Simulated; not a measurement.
# Cd2F2Zn2P2, r2SCAN: a self-consistent calculation at fixed positions

Program: an electronic-structure code (development build), plane waves with its own PAW datasets. The cell is a known structure type with other elements put in, then strained and with its atoms displaced. It was generated, and needn't be a real material.

## Input

Lengths are in Å, energies in eV and positions fractional. Keys for the starting density, mixing and convergence are left out.

```yaml
crystal:
  lattice:
    - [3.861122, 0.020919, 0.004938]
    - [0.020919, 3.664571, -0.070539]
    - [0.011038, -0.15767, 8.687483]
  atoms:
    - { symbol: Cd, position: [0.257217, 0.259816, 0.347473] }
    - { symbol: Cd, position: [0.769069, 0.739399, 0.658034] }
    - { symbol: F, position: [0.226387, 0.743539, 0.499303] }
    - { symbol: F, position: [0.741058, 0.221546, 0.48993] }
    - { symbol: Zn, position: [0.238262, 0.770711, 0.997444] }
    - { symbol: Zn, position: [0.741152, 0.265023, 0.005316] }
    - { symbol: P, position: [0.755708, 0.727844, 0.15707] }
    - { symbol: P, position: [0.251816, 0.233668, 0.840936] }
kpoints:
  mp_grid: { grid: [5, 5, 2], shift: [0.5, 0.5, 0.0] }
magnetization:
  spin_polarized: false
scf:
  occupations: { method: methfessel_paxton, width: 0.0134 }
  lower_state_search: "off"
hamiltonian:
  pseudopotentials: { kind: paw }
  xc: r2scan
basis:
  ecutwfc: 500
```

## Result

- Free energy: -26326.4366 eV per cell, -3290.8046 eV per atom (its zero depends on the PAW datasets)
- Energy extrapolated to zero smearing: -26326.4366 eV per cell
- Valence electrons: 88
- k-points at the start of the run: 26
- Spin: not polarised

Electrons near each atom are the smooth valence density's integral over a sphere (radii in Å: Cd 1.40, F 0.96, Zn 1.40, P 1.39). The spheres may overlap, only waves up to 11 Å⁻¹ are summed, and the values aren't ionic charges.

| Atom | Electrons |
|---|---|
| Cd 1 | 18.52 |
| Cd 2 | 18.45 |
| F 3 | 6.75 |
| F 4 | 6.73 |
| Zn 5 | 11.87 |
| Zn 6 | 11.92 |
| P 7 | 4.87 |
| P 8 | 4.78 |

Long-wave Fourier components of the smooth valence density, as its integral over the cell times exp(-iG·r), in electrons:

| h k l | d, Å | Re | Im |
|---|---|---|---|
| 0 0 1 | 8.683 | -7.13 | -0.27 |
| 0 0 2 | 4.341 | 17.6 | 0.89 |
| 1 0 0 | 3.861 | 1.94 | -0.02 |
| 0 1 0 | 3.663 | -0.85 | 0.05 |
| 1 0 1 | 3.532 | -20.3 | 2.43 |
| 1 0 -1 | 3.524 | 18.4 | -1.50 |
| 0 1 -1 | 3.421 | 21.3 | -0.09 |
| 0 1 1 | 3.330 | -20.2 | 0.69 |
| 0 0 3 | 2.894 | 28.1 | -2.94 |
| 1 0 2 | 2.889 | 27.7 | -2.80 |
| 1 0 -2 | 2.881 | -27.2 | 1.27 |
| 0 1 -2 | 2.853 | -25.1 | -1.29 |
| 0 1 2 | 2.749 | 27.5 | -0.09 |
| 1 1 0 | 2.672 | -1.56 | 3.12 |

This state isn't known to be the ground state.
